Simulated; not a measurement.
# S4Nb2Na2, r2SCAN: a self-consistent calculation at fixed positions

Program: an electronic-structure code (development build), plane waves with its own PAW datasets. The cell is strained, with displaced atoms. It was generated, and needn't be a real material.

## Input

Lengths are in Å, energies in eV and positions fractional. Keys for the starting density, mixing and convergence are left out.

```yaml
crystal:
  lattice:
    - [1.701777, 2.894777, -0.012731]
    - [-1.69548, 2.891142, 0.013422]
    - [-0.112816, 0.001721, 14.461662]
  atoms:
    - { symbol: S, position: [0.319282, 0.34347, 0.140228] }
    - { symbol: S, position: [0.673154, 0.67209, 0.641018] }
    - { symbol: S, position: [0.355613, 0.333538, 0.361107] }
    - { symbol: S, position: [0.67719, 0.669731, 0.855051] }
    - { symbol: Nb, position: [0.008079, 0.993416, 0.251432] }
    - { symbol: Nb, position: [0.001601, 0.018325, 0.747239] }
    - { symbol: Na, position: [0.020562, 0.99635, 0.991139] }
    - { symbol: Na, position: [0.007576, 0.018418, 0.498382] }
kpoints:
  mp_grid: { grid: [6, 6, 2], shift: [0.0, 0.5, 0.5] }
magnetization:
  spin_polarized: false
scf:
  occupations: { method: fermi_dirac }
  lower_state_search: "off"
hamiltonian:
  pseudopotentials: { kind: paw }
  xc: r2scan
basis:
  ecutwfc: 500
```

## Result

- Free energy: -15739.0668 eV per cell, -1967.3833 eV per atom (its zero depends on the PAW datasets)
- Energy extrapolated to zero smearing: -15739.0662 eV per cell
- Valence electrons: 68
- k-points at the start of the run: 36
- Spin: not polarised

Electrons near each atom are the smooth valence density's integral over a sphere (radii in Å: S 1.32, Nb 1.40, Na 1.40). The spheres may overlap, only waves up to 11 Å⁻¹ are summed, and the values aren't ionic charges.

| Atom | Electrons |
|---|---|
| S 1 | 5.51 |
| S 2 | 5.58 |
| S 3 | 5.55 |
| S 4 | 5.58 |
| Nb 5 | 11.38 |
| Nb 6 | 11.47 |
| Na 7 | 8.34 |
| Na 8 | 8.36 |

Long-wave Fourier components of the smooth valence density, as the integral over the cell of the density times exp(-iG·r), in electrons:

| h k l | d, Å | Re | Im |
|---|---|---|---|
| 0 0 1 | 14.460 | -0.49 | 0.55 |
| 0 0 2 | 7.230 | -10.5 | 0.86 |
| 0 0 3 | 4.820 | 0.46 | 0.53 |
| 0 0 4 | 3.615 | 17.4 | 1.94 |
| 1 0 0 | 2.932 | 21.4 | -1.32 |
| 0 1 0 | 2.927 | 21.1 | -0.93 |
| 1 1 0 | 2.893 | 20.9 | -2.32 |
| 0 0 5 | 2.892 | -0.71 | 1.31 |
| 1 0 -1 | 2.881 | 7.00 | -1.26 |
| 0 1 1 | 2.876 | -5.78 | 1.38 |
| 1 0 1 | 2.866 | -6.62 | -0.19 |
| 0 1 -1 | 2.861 | 5.29 | 0.51 |
| 1 1 1 | 2.837 | 6.73 | 0.08 |
| 1 1 -1 | 2.837 | -7.41 | 0.51 |

This state isn't known to be the ground state.
